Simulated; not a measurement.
# GdBi2O4Br, r2SCAN: a self-consistent calculation at fixed positions

Program: an electronic-structure code (development build), plane waves with its own PAW datasets. The cell is a known structure type with other elements put in, at an estimated volume. It was generated, and needn't be a real material.

## Input

Lengths are in Å, energies in eV and positions fractional. Keys for the starting density, mixing and convergence are left out.

```yaml
crystal:
  lattice:
    - [3.78573, 0.0, 0.0]
    - [0.0, 3.78573, 0.0]
    - [0.0, 0.0, 9.236498]
  atoms:
    - { symbol: Gd, position: [0.0, 0.0, 0.0] }
    - { symbol: Bi, position: [0.5, 0.5, 0.7396] }
    - { symbol: Bi, position: [0.5, 0.5, 0.2604] }
    - { symbol: O, position: [0.5, 0.0, 0.856] }
    - { symbol: O, position: [0.0, 0.5, 0.856] }
    - { symbol: O, position: [0.5, 0.0, 0.144] }
    - { symbol: O, position: [0.0, 0.5, 0.144] }
    - { symbol: Br, position: [0.0, 0.0, 0.5] }
kpoints:
  mp_grid: { grid: [5, 5, 2], shift: [0.5, 0.5, 0.0] }
magnetization:
  spin_polarized: false
scf:
  occupations: { method: fermi_dirac }
  lower_state_search: standard
hamiltonian:
  pseudopotentials: { kind: paw }
  xc: r2scan
basis:
  ecutwfc: 500
```

## Result

- Free energy: -39233.0860 eV per cell, -4904.1357 eV per atom (its zero depends on the PAW datasets)
- Energy extrapolated to zero smearing: -39233.0138 eV per cell
- Valence electrons: 79
- k-points at the start of the run: 26 (the crystal's symmetry wasn't imposed)
- Spin: not polarised

Electrons near each atom are the smooth valence density's integral over a sphere (radii in Å: Gd 1.40, Bi 1.40, O 0.95, Br 1.40). The spheres may overlap, only waves up to 11 Å⁻¹ are summed, and the values aren't ionic charges.

| Atom | Electrons |
|---|---|
| Gd 1 | 16.02 |
| Bi 2 | 12.83 |
| Bi 3 | 12.83 |
| O 4 | 5.80 |
| O 5 | 5.80 |
| O 6 | 5.80 |
| O 7 | 5.80 |
| Br 8 | 6.11 |

Long-wave Fourier components of the smooth valence density, as its integral over the cell times exp(-iG·r), in electrons:

| h k l | d, Å | Re | Im |
|---|---|---|---|
| 0 0 1 | 9.236 | 23.0 | 0.00 |
| 0 0 2 | 4.618 | -7.99 | 0.00 |
| 0 1 0 | 3.786 | -2.61 | 0.00 |
| 1 0 0 | 3.786 | -2.62 | 0.00 |
| 0 1 1 | 3.503 | 9.48 | 0.00 |
| 0 1 -1 | 3.503 | 9.48 | 0.00 |
| 1 0 1 | 3.503 | 9.47 | 0.00 |
| 1 0 -1 | 3.503 | 9.47 | 0.00 |
| 0 0 3 | 3.079 | -5.91 | 0.00 |
| 0 1 2 | 2.928 | 28.3 | 0.00 |
| 0 1 -2 | 2.928 | 28.3 | 0.00 |
| 1 0 2 | 2.928 | 28.3 | 0.00 |
| 1 0 -2 | 2.928 | 28.3 | 0.00 |
| 1 1 0 | 2.677 | 8.68 | 0.00 |

This state isn't known to be the ground state.
